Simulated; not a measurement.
# NaO3Co2, HSE06: a self-consistent calculation at fixed positions

Program: an electronic-structure code (development build), plane waves with its own PAW datasets. The cell is a known structure type with other elements put in, at an estimated volume. It was generated, and needn't be a real material.

## Input

Lengths are in Å, energies in eV and positions fractional. Keys for the starting density, mixing and convergence are left out.

```yaml
crystal:
  lattice:
    - [3.005944, 0.0, 0.0]
    - [-1.502972, 2.603225, 0.0]
    - [0.0, 0.0, 7.673199]
  atoms:
    - { symbol: Na, position: [0.0, 0.0, 0.5] }
    - { symbol: O, position: [0.33333, 0.66667, 0.665] }
    - { symbol: O, position: [0.66667, 0.33333, 0.335] }
    - { symbol: O, position: [0.0, 0.0, 0.0] }
    - { symbol: Co, position: [0.33333, 0.66667, 0.1647], spin: 3.0 }
    - { symbol: Co, position: [0.66667, 0.33333, 0.8353], spin: -3.0 }
kpoints:
  mp_grid: { grid: [4, 4, 1], shift: [0, 0, 0] }
magnetization:
  spin_polarized: true
scf:
  occupations: { method: fermi_dirac }
hamiltonian:
  pseudopotentials: { kind: paw }
  xc: hse06
basis:
  ecutwfc: 420
```

## Result

The hybrid ran on the mesh above. Its free energy and density were then corrected to a 7×7×3 mesh, by adding the change that a PBE run showed between the two meshes.

- Free energy: -13435.7770 eV per cell, -2239.2962 eV per atom (its zero depends on the PAW datasets)
- Valence electrons: 61
- Spin: collinear
- Total spin moment of the cell: about 0.0 μB

Electrons near each atom are the smooth valence density's integral over a sphere (radii in Å: Na 1.40, O 0.95, Co 1.39). The spheres may overlap, only waves up to 11 Å⁻¹ are summed, and the values aren't ionic charges. The spin moments are the program's own, from other spheres that don't overlap.

| Atom | Electrons | Spin moment, μB |
|---|---|---|
| Na 1 | 9.03 | 0.00 |
| O 2 | 5.66 | -0.41 |
| O 3 | 5.66 | 0.41 |
| O 4 | 5.74 | 0.00 |
| Co 5 | 16.22 | 2.83 |
| Co 6 | 16.22 | -2.83 |

Long-wave Fourier components of the smooth valence density, as its integral over the cell times exp(-iG·r), in electrons:

| h k l | d, Å | Re | Im |
|---|---|---|---|
| 0 0 1 | 7.673 | 7.63 | 0.00 |
| 0 0 2 | 3.837 | -5.69 | 0.00 |
| 1 0 0 | 2.603 | -5.20 | 0.00 |
| 1 -1 0 | 2.603 | -5.18 | 0.00 |
| 0 1 0 | 2.603 | -5.18 | 0.00 |
| 0 0 3 | 2.558 | -17.0 | 0.00 |
| 1 0 1 | 2.465 | -16.8 | 0.00 |
| 1 0 -1 | 2.465 | 4.79 | 0.00 |
| 1 -1 1 | 2.465 | 4.78 | 0.00 |
| 1 -1 -1 | 2.465 | -16.7 | 0.00 |
| 0 1 1 | 2.465 | 4.78 | 0.00 |
| 0 1 -1 | 2.465 | -16.7 | 0.00 |
| 1 0 2 | 2.154 | -5.06 | 0.00 |
| 1 0 -2 | 2.154 | 35.9 | 0.00 |

This state isn't known to be the ground state. A hybrid can settle in a wrong state on a partly filled d or f shell, so these values are doubtful.
